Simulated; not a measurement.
# EuSbBa2O6, PBE +U: a self-consistent calculation at fixed positions

Program: an electronic-structure code (development build), plane waves with its own PAW datasets. The cell is a known structure type with other elements put in, at an estimated volume. It was generated, and needn't be a real material.

## Input

Lengths are in Å, energies in eV and positions fractional. Keys for the starting density, mixing and convergence are left out.

```yaml
crystal:
  lattice:
    - [0.0, 4.37212678, 4.37212678]
    - [4.37212678, 0.0, 4.37212678]
    - [4.37212678, 4.37212678, 0.0]
  atoms:
    - { symbol: Eu, position: [0.0, 0.0, 0.0], spin: 6.0 }
    - { symbol: Sb, position: [0.5, 0.5, 0.5] }
    - { symbol: Ba, position: [0.25, 0.25, 0.25] }
    - { symbol: Ba, position: [0.75, 0.75, 0.75] }
    - { symbol: O, position: [0.726434422, 0.273565578, 0.273565578] }
    - { symbol: O, position: [0.273565578, 0.726434422, 0.726434422] }
    - { symbol: O, position: [0.273565578, 0.726434422, 0.273565578] }
    - { symbol: O, position: [0.726434422, 0.273565578, 0.726434422] }
    - { symbol: O, position: [0.273565578, 0.273565578, 0.726434422] }
    - { symbol: O, position: [0.726434422, 0.726434422, 0.273565578] }
kpoints:
  mp_grid: { grid: [4, 4, 4], shift: [0.0, 0.0, 0.0] }
magnetization:
  spin_polarized: true
scf:
  occupations: { method: fermi_dirac, width: 0.084 }
hamiltonian:
  pseudopotentials: { kind: paw }
  xc: pbe
  hubbard:
    projectors: all-electron-ortho-atomic
    sites: [{ species: Eu, l: f, u_eff: 3.93 }]
basis:
  ecutwfc: 420
```

## Result

- Free energy: -30563.4576 eV per cell, -3056.3458 eV per atom (its zero depends on the PAW datasets)
- Energy extrapolated to zero smearing: -30563.4475 eV per cell
- Valence electrons: 88
- k-points at the start of the run: 36 (the crystal's symmetry wasn't imposed)
- Spin: collinear
- Total spin moment of the cell: about 6.0 μB

Electrons near each atom are the smooth valence density's integral over a sphere (radii in Å: Eu 1.40, Sb 1.40, Ba 1.40, O 0.95). The spheres may overlap, only waves up to 11 Å⁻¹ are summed, and the values aren't ionic charges. The spin moments are the program's own, from other spheres that don't overlap.

| Atom | Electrons | Spin moment, μB |
|---|---|---|
| Eu 1 | 14.66 | 5.97 |
| Sb 2 | 14.02 | 0.00 |
| Ba 3 | 7.32 | 0.00 |
| Ba 4 | 7.32 | 0.00 |
| O 5 | 5.68 | -0.02 |
| O 6 | 5.68 | -0.02 |
| O 7 | 5.68 | -0.02 |
| O 8 | 5.68 | -0.02 |
| O 9 | 5.68 | -0.02 |
| O 10 | 5.68 | -0.02 |

Eigenvalues of the Hubbard occupation matrices (spin up; spin down):

- Eu 1 4f: 0.14 1.00 1.00 1.00 1.00 1.00 1.00; 0.00 0.01 0.01 0.01 0.01 0.01 0.02

Long-wave Fourier components of the smooth valence density, as its integral over the cell times exp(-iG·r), in electrons:

| h k l | d, Å | Re | Im |
|---|---|---|---|
| 0 0 1 | 5.048 | -3.47 | 0.00 |
| 0 1 0 | 5.048 | -3.46 | 0.00 |
| 1 0 0 | 5.048 | -3.46 | 0.00 |
| 1 1 1 | 5.048 | -3.46 | 0.00 |
| 0 1 1 | 4.372 | 23.3 | 0.00 |
| 1 0 1 | 4.372 | 23.3 | 0.00 |
| 1 1 0 | 4.372 | 23.3 | 0.00 |
| 0 1 -1 | 3.092 | 17.4 | 0.00 |
| 1 0 -1 | 3.092 | 17.4 | 0.00 |
| 1 1 2 | 3.092 | 17.4 | 0.00 |
| 1 2 1 | 3.092 | 17.4 | 0.00 |
| 1 -1 0 | 3.092 | 17.4 | 0.00 |
| 2 1 1 | 3.092 | 17.4 | 0.00 |
| 0 1 2 | 2.636 | 1.73 | 0.00 |

This state isn't known to be the ground state.
